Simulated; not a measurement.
# ThS, a composed functional: a self-consistent calculation at fixed positions

Program: an electronic-structure code (development build), plane waves with its own PAW datasets. The cell is a known structure type with other elements put in, at an estimated volume. It was generated, and needn't be a real material.

## Input

Lengths are in Å, energies in eV and positions fractional. Keys for the starting density, mixing and convergence are left out.

```yaml
crystal:
  lattice:
    - [0.0, 2.867814, 2.867814]
    - [2.867814, 0.0, 2.867814]
    - [2.867814, 2.867814, 0.0]
  atoms:
    - { symbol: Th, position: [0.5, 0.5, 0.5] }
    - { symbol: S, position: [0.0, 0.0, 0.0] }
kpoints:
  mp_grid: { grid: [5, 5, 5], shift: [0.0, 0.0, 0.0] }
magnetization:
  spin_polarized: false
scf:
  occupations: { method: fermi_dirac, width: 0.0656 }
  lower_state_search: "off"
hamiltonian:
  pseudopotentials: { kind: paw }
  xc: { exchange: r2scan, correlation: pbe }
basis:
  ecutwfc: 500
```

## Result

- Free energy: -14152.4914 eV per cell, -7076.2457 eV per atom (its zero depends on the PAW datasets)
- Energy extrapolated to zero smearing: -14152.4735 eV per cell
- Valence electrons: 18
- k-points at the start of the run: 10
- Spin: not polarised

Electrons near each atom are the smooth valence density's integral over a sphere (radii in Å: Th 1.40, S 1.32). The spheres may overlap, only waves up to 11 Å⁻¹ are summed, and the values aren't ionic charges.

| Atom | Electrons |
|---|---|
| Th 1 | 8.58 |
| S 2 | 5.63 |

Long-wave Fourier components of the smooth valence density, as its integral over the cell times exp(-iG·r), in electrons:

| h k l | d, Å | Re | Im |
|---|---|---|---|
| 0 1 0 | 3.312 | -1.48 | 0.00 |
| 1 0 0 | 3.312 | -1.48 | 0.00 |
| 1 1 1 | 3.312 | -1.48 | 0.00 |
| 0 0 1 | 3.312 | -1.48 | 0.00 |
| 0 1 1 | 2.868 | 5.85 | 0.00 |
| 1 0 1 | 2.868 | 5.85 | 0.00 |
| 1 1 0 | 2.868 | 5.85 | 0.00 |
| 1 1 2 | 2.028 | 1.97 | 0.00 |
| 1 -1 0 | 2.028 | 1.97 | 0.00 |
| 0 1 -1 | 2.028 | 1.97 | 0.00 |
| 1 0 -1 | 2.028 | 1.97 | 0.00 |
| 1 2 1 | 2.028 | 1.97 | 0.00 |
| 2 1 1 | 2.028 | 1.97 | 0.00 |
| 1 2 2 | 1.729 | -0.08 | 0.00 |

This state isn't known to be the ground state.
